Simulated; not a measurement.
# O6TiPt, BLYP +U with spin-orbit coupling: a self-consistent calculation at fixed positions

Program: an electronic-structure code (development build), plane waves with its own PAW datasets. The cell is a known structure type with other elements put in, at an estimated volume. It was generated, and needn't be a real material.

## Input

Lengths are in Å, energies in eV and positions fractional. Keys for the starting density, mixing and convergence are left out.

```yaml
crystal:
  lattice:
    - [4.485842, 0.0, 0.0]
    - [-2.242921, 3.884855, 0.0]
    - [-2.242921, 1.294952, 4.272269]
  atoms:
    - { symbol: O, position: [0.248, 0.085, 0.787] }
    - { symbol: O, position: [0.915, 0.376, 0.787] }
    - { symbol: O, position: [0.624, 0.752, 0.787] }
    - { symbol: O, position: [0.752, 0.915, 0.213] }
    - { symbol: O, position: [0.085, 0.624, 0.213] }
    - { symbol: O, position: [0.376, 0.248, 0.213] }
    - { symbol: Ti, position: [0.5, 0.5, 0.5], spin: 1, spin_axis: [-0.44894, 0.2592, 0.85514] }
    - { symbol: Pt, position: [0.0, 0.0, 0.0] }
kpoints:
  mp_grid: { grid: [5, 5, 4], shift: [0.0, 0.0, 0.0] }
magnetization:
  noncollinear: true
  spin_orbit: true
scf:
  occupations: { method: fermi_dirac }
hamiltonian:
  pseudopotentials: { kind: paw_fr }
  xc: blyp
  hubbard:
    projectors: all-electron-ortho-atomic
    sites: [{ species: Ti, l: d, u_eff: 6.08 }]
basis:
  ecutwfc: 420
```

## Result

- Free energy: -18486.4466 eV per cell, -2310.8058 eV per atom (its zero depends on the PAW datasets)
- Energy extrapolated to zero smearing: -18486.4009 eV per cell
- Valence electrons: 66
- k-points at the start of the run: 51
- Spin: spinor wavefunctions, with every site's spin moment under 0.01 μB

Electrons near each atom are the smooth valence density's integral over a sphere (radii in Å: O 0.95, Ti 1.40, Pt 1.40). The spheres may overlap, only waves up to 11 Å⁻¹ are summed, and the values aren't ionic charges.

| Atom | Electrons |
|---|---|
| O 1 | 6.00 |
| O 2 | 6.00 |
| O 3 | 6.00 |
| O 4 | 6.00 |
| O 5 | 6.00 |
| O 6 | 6.00 |
| Ti 7 | 11.93 |
| Pt 8 | 21.68 |

Eigenvalues of the Hubbard occupation matrices (spin and orbital together):

- Ti 7 3d: 0.12 0.12 0.13 0.13 0.18 0.18 0.30 0.30 0.30 0.30

Long-wave Fourier components of the smooth valence density, as its integral over the cell times exp(-iG·r), in electrons:

| h k l | d, Å | Re | Im |
|---|---|---|---|
| 0 0 1 | 4.272 | 11.7 | 0.00 |
| 0 1 0 | 3.718 | 5.63 | 0.00 |
| 1 0 0 | 3.718 | 5.64 | 0.00 |
| 1 -1 -1 | 3.718 | 5.63 | 0.00 |
| 0 1 1 | 3.322 | 21.1 | 0.00 |
| 1 0 -1 | 3.322 | 21.1 | 0.00 |
| 1 -1 0 | 3.322 | 21.1 | 0.00 |
| 0 1 -1 | 2.472 | 13.2 | 0.00 |
| 1 -1 -2 | 2.472 | 13.2 | 0.00 |
| 1 0 1 | 2.472 | 13.2 | 0.00 |
| 1 1 0 | 2.243 | 2.72 | 0.00 |
| 1 -2 -1 | 2.243 | 2.72 | 0.00 |
| 2 -1 -1 | 2.243 | 2.72 | 0.00 |
| 0 1 2 | 2.140 | 1.57 | 0.00 |

This state isn't known to be the ground state.
